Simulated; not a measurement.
# Eu2Cl2O4H4, PBE: a self-consistent calculation at fixed positions

Program: an electronic-structure code (development build), plane waves with its own PAW datasets. The cell comes from a database entry, at a slightly scaled volume.

## Input

Lengths are in Å, energies in eV and positions fractional. Keys for the starting density, mixing and convergence are left out.

```yaml
crystal:
  lattice:
    - [6.113038, 0.0, 0.0]
    - [0.0, 3.752941, 0.0]
    - [-2.509044, 0.0, 6.19142]
  atoms:
    - { symbol: Eu, position: [0.30639, 0.25, 0.12951] }
    - { symbol: Eu, position: [0.69361, 0.75, 0.87049] }
    - { symbol: Cl, position: [0.246, 0.75, 0.4378] }
    - { symbol: Cl, position: [0.754, 0.25, 0.5622] }
    - { symbol: O, position: [0.097, 0.75, 0.9173] }
    - { symbol: O, position: [0.903, 0.25, 0.0827] }
    - { symbol: O, position: [0.568, 0.75, 0.1625] }
    - { symbol: O, position: [0.432, 0.25, 0.8375] }
    - { symbol: H, position: [0.067042, 0.75, 0.765217] }
    - { symbol: H, position: [0.932958, 0.25, 0.234783] }
    - { symbol: H, position: [0.684051, 0.75, 0.307563] }
    - { symbol: H, position: [0.315949, 0.25, 0.692437] }
kpoints:
  mp_grid: { grid: [3, 5, 3], shift: [0.5, 0.0, 0.5] }
magnetization:
  spin_polarized: false
scf:
  occupations: { method: fermi_dirac }
  lower_state_search: "off"
hamiltonian:
  pseudopotentials: { kind: paw }
  xc: pbe
basis:
  ecutwfc: 420
```

## Result

- Free energy: -22025.0754 eV per cell, -1835.4229 eV per atom (its zero depends on the PAW datasets)
- Energy extrapolated to zero smearing: -22024.3289 eV per cell
- Valence electrons: 76
- k-points at the start of the run: 15
- Spin: not polarised

Electrons near each atom are the smooth valence density's integral over a sphere (radii in Å: Eu 1.40, Cl 1.28, O 0.95, H 0.66). The spheres may overlap, only waves up to 11 Å⁻¹ are summed, and the values aren't ionic charges.

| Atom | Electrons |
|---|---|
| Eu 1 | 14.71 |
| Eu 2 | 14.71 |
| Cl 3 | 6.26 |
| Cl 4 | 6.26 |
| O 5 | 5.88 |
| O 6 | 5.88 |
| O 7 | 5.88 |
| O 8 | 5.88 |
| H 9 | 1.07 |
| H 10 | 1.07 |
| H 11 | 1.07 |
| H 12 | 1.07 |

Long-wave Fourier components of the smooth valence density, as its integral over the cell times exp(-iG·r), in electrons:

| h k l | d, Å | Re | Im |
|---|---|---|---|
| 0 0 1 | 6.191 | 24.0 | 0.00 |
| 1 0 0 | 5.665 | -9.58 | 0.00 |
| 1 0 -1 | 5.283 | 10.1 | 0.00 |
| 1 0 1 | 3.566 | -13.2 | 0.00 |
| 1 0 -2 | 3.285 | 13.8 | 0.00 |
| 0 1 1 | 3.209 | -8.47 | 0.00 |
| 0 1 -1 | 3.209 | 8.47 | 0.00 |
| 1 1 0 | 3.129 | -10.2 | 0.00 |
| 1 -1 0 | 3.129 | 10.2 | 0.00 |
| 0 0 2 | 3.096 | 2.81 | 0.00 |
| 1 1 -1 | 3.060 | -9.08 | 0.00 |
| 1 -1 -1 | 3.060 | 9.08 | 0.00 |
| 2 0 -1 | 3.045 | -4.74 | 0.00 |
| 2 0 0 | 2.833 | -11.5 | 0.00 |

This state isn't known to be the ground state.
